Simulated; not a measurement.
# Sn8Sr2, PBEsol: a self-consistent calculation at fixed positions

Program: an electronic-structure code (development build), plane waves with its own PAW datasets. The cell matches entry 4312755 of the Crystallography Open Database, at 1.011 times its volume per atom.

## Input

Lengths are in Å, energies in eV and positions fractional. Keys for the starting density, mixing and convergence are left out.

```yaml
crystal:
  lattice:
    - [4.634428, 0.0, 0.0]
    - [2.317214, -8.717088, 0.0]
    - [0.0, 0.0, -7.085469]
  atoms:
    - { symbol: Sn, position: [0.19586, 0.60828, 0.95534] }
    - { symbol: Sn, position: [0.80414, 0.39172, 0.45534] }
    - { symbol: Sn, position: [0.80414, 0.39172, 0.04466] }
    - { symbol: Sn, position: [0.19586, 0.60828, 0.54466] }
    - { symbol: Sn, position: [0.5902, 0.8196, 0.75] }
    - { symbol: Sn, position: [0.4098, 0.1804, 0.25] }
    - { symbol: Sn, position: [0.0, 0.0, 0.0] }
    - { symbol: Sn, position: [0.0, 0.0, 0.5] }
    - { symbol: Sr, position: [0.38816, 0.22368, 0.75] }
    - { symbol: Sr, position: [0.61184, 0.77632, 0.25] }
kpoints:
  mp_grid: { grid: [4, 2, 3], shift: [0.0, 0.5, 0.5] }
magnetization:
  spin_polarized: false
scf:
  occupations: { method: fermi_dirac }
  lower_state_search: "off"
hamiltonian:
  pseudopotentials: { kind: paw }
  xc: pbesol
basis:
  ecutwfc: 420
```

## Result

- Free energy: -54586.4792 eV per cell, -5458.6479 eV per atom (its zero depends on the PAW datasets)
- Energy extrapolated to zero smearing: -54586.3923 eV per cell
- Valence electrons: 132
- k-points at the start of the run: 8
- Spin: not polarised

Electrons near each atom are the smooth valence density's integral over a sphere (radii in Å: Sn 1.40, Sr 1.40). The spheres may overlap, only waves up to 11 Å⁻¹ are summed, and the values aren't ionic charges.

| Atom | Electrons |
|---|---|
| Sn 1 | 12.23 |
| Sn 2 | 12.23 |
| Sn 3 | 12.23 |
| Sn 4 | 12.23 |
| Sn 5 | 12.16 |
| Sn 6 | 12.16 |
| Sn 7 | 12.16 |
| Sn 8 | 12.16 |
| Sr 9 | 8.06 |
| Sr 10 | 8.06 |

Long-wave Fourier components of the smooth valence density, as its integral over the cell times exp(-iG·r), in electrons:

| h k l | d, Å | Re | Im |
|---|---|---|---|
| 0 1 0 | 8.717 | -0.49 | 0.00 |
| 0 1 1 | 5.498 | -14.2 | 0.00 |
| 0 1 -1 | 5.498 | 14.2 | 0.00 |
| 1 0 0 | 4.479 | 7.39 | 0.00 |
| 1 1 0 | 4.479 | 7.38 | 0.00 |
| 0 2 0 | 4.359 | 4.00 | 0.00 |
| 1 0 1 | 3.786 | 7.18 | 0.00 |
| 1 0 -1 | 3.786 | -7.18 | 0.00 |
| 1 1 1 | 3.786 | -7.20 | 0.00 |
| 1 1 -1 | 3.786 | 7.20 | 0.00 |
| 0 2 1 | 3.712 | -0.56 | 0.00 |
| 0 2 -1 | 3.712 | 0.56 | 0.00 |
| 1 2 0 | 3.623 | -5.16 | 0.00 |
| 1 -1 0 | 3.623 | -5.17 | 0.00 |

This state isn't known to be the ground state.
